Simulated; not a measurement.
# Tb2N2, r2SCAN: a self-consistent calculation at fixed positions

Program: an electronic-structure code (development build), plane waves with its own PAW datasets. The cell is a known structure type with other elements put in, at an estimated volume. It was generated, and needn't be a real material.

## Input

Lengths are in Å, energies in eV and positions fractional. Keys for the starting density, mixing and convergence are left out.

```yaml
crystal:
  lattice:
    - [2.4434, 4.8868, 2.4434]
    - [2.4434, 0.0, 2.4434]
    - [-2.4434, 0.0, 2.4434]
  atoms:
    - { symbol: Tb, position: [0.0, 0.0, 0.0], spin: 6.0 }
    - { symbol: Tb, position: [0.5, 0.0, 0.5], spin: 6.0 }
    - { symbol: "N", position: [0.0, 0.5, 0.5] }
    - { symbol: "N", position: [0.5, 0.5, 0.0] }
kpoints:
  mp_grid: { grid: [4, 6, 5], shift: [0.0, 0.0, 0.0] }
magnetization:
  spin_polarized: true
scf:
  occupations: { method: fermi_dirac }
hamiltonian:
  pseudopotentials: { kind: paw }
  xc: r2scan
basis:
  ecutwfc: 500
```

## Result

- Free energy: -20691.2264 eV per cell, -5172.8066 eV per atom (its zero depends on the PAW datasets)
- Energy extrapolated to zero smearing: -20691.2004 eV per cell
- Valence electrons: 48
- k-points at the start of the run: 42
- Spin: collinear
- Total spin moment of the cell: about 12.2 μB

Electrons near each atom are the smooth valence density's integral over a sphere (radii in Å: Tb 1.40, N 1.02). The spheres may overlap, only waves up to 11 Å⁻¹ are summed, and the values aren't ionic charges. The spin moments are the program's own, from other spheres that don't overlap.

| Atom | Electrons | Spin moment, μB |
|---|---|---|
| Tb 1 | 16.86 | 6.01 |
| Tb 2 | 16.86 | 6.01 |
| N 3 | 4.88 | -0.05 |
| N 4 | 4.88 | -0.05 |

Long-wave Fourier components of the smooth valence density, as its integral over the cell times exp(-iG·r), in electrons:

| h k l | d, Å | Re | Im |
|---|---|---|---|
| 0 1 0 | 2.821 | 15.2 | 0.00 |
| 1 0 1 | 2.821 | 15.2 | 0.00 |
| 1 0 -1 | 2.821 | 15.2 | 0.00 |
| 2 1 0 | 2.821 | 15.2 | 0.00 |
| 1 1 1 | 2.443 | 24.9 | 0.00 |
| 1 1 -1 | 2.443 | 24.9 | 0.00 |
| 2 0 0 | 2.443 | 24.9 | 0.00 |
| 0 0 2 | 1.728 | 15.0 | 0.00 |
| 1 -1 1 | 1.728 | 15.0 | 0.00 |
| 1 -1 -1 | 1.728 | 15.0 | 0.00 |
| 2 2 0 | 1.728 | 15.0 | 0.00 |
| 3 1 1 | 1.728 | 15.0 | 0.00 |
| 3 1 -1 | 1.728 | 15.0 | 0.00 |
| 0 1 2 | 1.473 | 7.01 | 0.00 |

This state isn't known to be the ground state. An open f shell has many self-consistent states, and a run often ends in a higher one.
